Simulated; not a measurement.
# NiO6La2Zn, revPBE0: a self-consistent calculation at fixed positions

Program: an electronic-structure code (development build), plane waves with its own PAW datasets. The cell is a known structure type with other elements put in, at an estimated volume. It was generated, and needn't be a real material.

## Input

Lengths are in Å, energies in eV and positions fractional. Keys for the starting density, mixing and convergence are left out.

```yaml
crystal:
  lattice:
    - [0.0, 5.61639, 0.0]
    - [5.61639, 0.0, 0.0]
    - [2.808195, 2.808195, -4.029836]
  atoms:
    - { symbol: Ni, position: [0.5, 0.5, 0.0] }
    - { symbol: O, position: [0.257, 0.257, 0.486] }
    - { symbol: O, position: [0.743, 0.743, 0.514] }
    - { symbol: O, position: [0.2238, 0.2934, 0.0] }
    - { symbol: O, position: [0.2934, 0.7762, 0.0] }
    - { symbol: O, position: [0.7762, 0.7066, 0.0] }
    - { symbol: O, position: [0.7066, 0.2238, 0.0] }
    - { symbol: La, position: [0.75, 0.25, 0.5] }
    - { symbol: La, position: [0.25, 0.75, 0.5] }
    - { symbol: Zn, position: [0.0, 0.0, 0.0] }
kpoints:
  mp_grid: { grid: [2, 2, 3], shift: [0, 0, 0] }
magnetization:
  spin_polarized: false
scf:
  occupations: { method: fermi_dirac, width: 0.0107 }
hamiltonian:
  pseudopotentials: { kind: paw }
  xc: revpbe0
basis:
  ecutwfc: 420
```

## Result

The hybrid ran on the mesh above. Its free energy and density were then corrected to a 4×4×5 mesh, by adding the change that a revPBE run showed between the two meshes.

- Free energy: -25096.2074 eV per cell, -2509.6207 eV per atom (its zero depends on the PAW datasets)
- Valence electrons: 88
- k-points at the start of the run: 8
- Spin: not polarised

Electrons near each atom are the smooth valence density's integral over a sphere (radii in Å: Ni 1.38, O 0.95, La 1.40, Zn 1.40). The spheres may overlap, only waves up to 11 Å⁻¹ are summed, and the values aren't ionic charges.

| Atom | Electrons |
|---|---|
| Ni 1 | 18.35 |
| O 2 | 5.67 |
| O 3 | 5.67 |
| O 4 | 5.67 |
| O 5 | 5.67 |
| O 6 | 5.67 |
| O 7 | 5.67 |
| La 8 | 7.94 |
| La 9 | 7.94 |
| Zn 10 | 11.62 |

Long-wave Fourier components of the smooth valence density, as its integral over the cell times exp(-iG·r), in electrons:

| h k l | d, Å | Re | Im |
|---|---|---|---|
| 0 1 0 | 4.608 | -7.16 | 0.00 |
| 0 1 1 | 4.608 | -7.16 | 0.00 |
| 1 0 0 | 4.608 | -7.16 | 0.00 |
| 1 0 1 | 4.608 | -7.16 | 0.00 |
| 0 0 1 | 4.030 | 23.2 | 0.00 |
| 1 1 1 | 3.971 | 22.2 | 0.00 |
| 1 -1 0 | 3.971 | 22.2 | 0.00 |
| 1 1 0 | 2.829 | 18.7 | 0.00 |
| 1 1 2 | 2.829 | 18.7 | 0.00 |
| 1 -1 1 | 2.829 | 18.7 | 0.00 |
| 1 -1 -1 | 2.829 | 18.7 | 0.00 |
| 0 2 1 | 2.808 | 21.1 | 0.00 |
| 2 0 1 | 2.808 | 21.1 | 0.00 |
| 0 1 2 | 2.424 | -4.27 | 0.00 |

This state isn't known to be the ground state.
